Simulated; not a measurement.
# PbGeS4Li2, PBE: a self-consistent calculation at fixed positions

Program: an electronic-structure code (development build), plane waves with its own PAW datasets. The cell is strained, with displaced atoms. It was generated, and needn't be a real material.

## Input

Lengths are in Å, energies in eV and positions fractional. Keys for the starting density, mixing and convergence are left out.

```yaml
crystal:
  lattice:
    - [-3.324945, 3.364953, 3.932203]
    - [3.372882, -3.42759, 4.025139]
    - [3.325292, 3.427937, -3.984849]
  atoms:
    - { symbol: Pb, position: [0.005209, 0.983965, 0.000688] }
    - { symbol: Ge, position: [0.518403, 0.524353, 0.03462] }
    - { symbol: S, position: [0.479746, 0.471674, 0.619321] }
    - { symbol: S, position: [0.539423, 0.165398, 0.028016] }
    - { symbol: S, position: [0.854922, 0.865021, 0.388613] }
    - { symbol: S, position: [0.129728, 0.534499, 0.984523] }
    - { symbol: Li, position: [0.79106, 0.293669, 0.550565] }
    - { symbol: Li, position: [0.244972, 0.724426, 0.482709] }
kpoints:
  mp_grid: { grid: [4, 4, 4], shift: [0.0, 0.5, 0.5] }
magnetization:
  spin_polarized: false
scf:
  occupations: { method: fermi_dirac }
  lower_state_search: "off"
hamiltonian:
  pseudopotentials: { kind: paw }
  xc: pbe
basis:
  ecutwfc: 420
```

## Result

- Free energy: -20225.1876 eV per cell, -2528.1484 eV per atom (its zero depends on the PAW datasets)
- Energy extrapolated to zero smearing: -20225.1876 eV per cell
- Valence electrons: 58
- k-points at the start of the run: 32
- Spin: not polarised

Electrons near each atom are the smooth valence density's integral over a sphere (radii in Å: Pb 1.40, Ge 1.40, S 1.32, Li 1.40). The spheres may overlap, only waves up to 11 Å⁻¹ are summed, and the values aren't ionic charges.

| Atom | Electrons |
|---|---|
| Pb 1 | 11.73 |
| Ge 2 | 13.25 |
| S 3 | 5.27 |
| S 4 | 5.28 |
| S 5 | 5.41 |
| S 6 | 5.34 |
| Li 7 | 2.87 |
| Li 8 | 2.57 |

Long-wave Fourier components of the smooth valence density, as its integral over the cell times exp(-iG·r), in electrons:

| h k l | d, Å | Re | Im |
|---|---|---|---|
| 0 1 -1 | 5.206 | -4.28 | 1.34 |
| 0 1 0 | 5.155 | -5.71 | 2.56 |
| 1 0 0 | 5.126 | -3.44 | 1.80 |
| 1 0 -1 | 5.094 | -4.03 | -2.26 |
| 0 0 1 | 4.770 | 19.5 | -2.24 |
| 1 -1 0 | 4.769 | 19.4 | -1.31 |
| 1 1 -1 | 3.978 | 8.92 | 0.61 |
| 1 -1 1 | 3.396 | 12.0 | -3.80 |
| 1 -1 -1 | 3.349 | 12.5 | 0.95 |
| 0 2 -1 | 3.084 | 19.5 | -8.26 |
| 1 1 -2 | 3.059 | 20.2 | 10.8 |
| 1 1 0 | 3.051 | 20.2 | 5.87 |
| 2 0 -1 | 3.026 | 20.3 | -9.28 |
| 1 -2 1 | 2.849 | -1.17 | -6.28 |

This state isn't known to be the ground state.
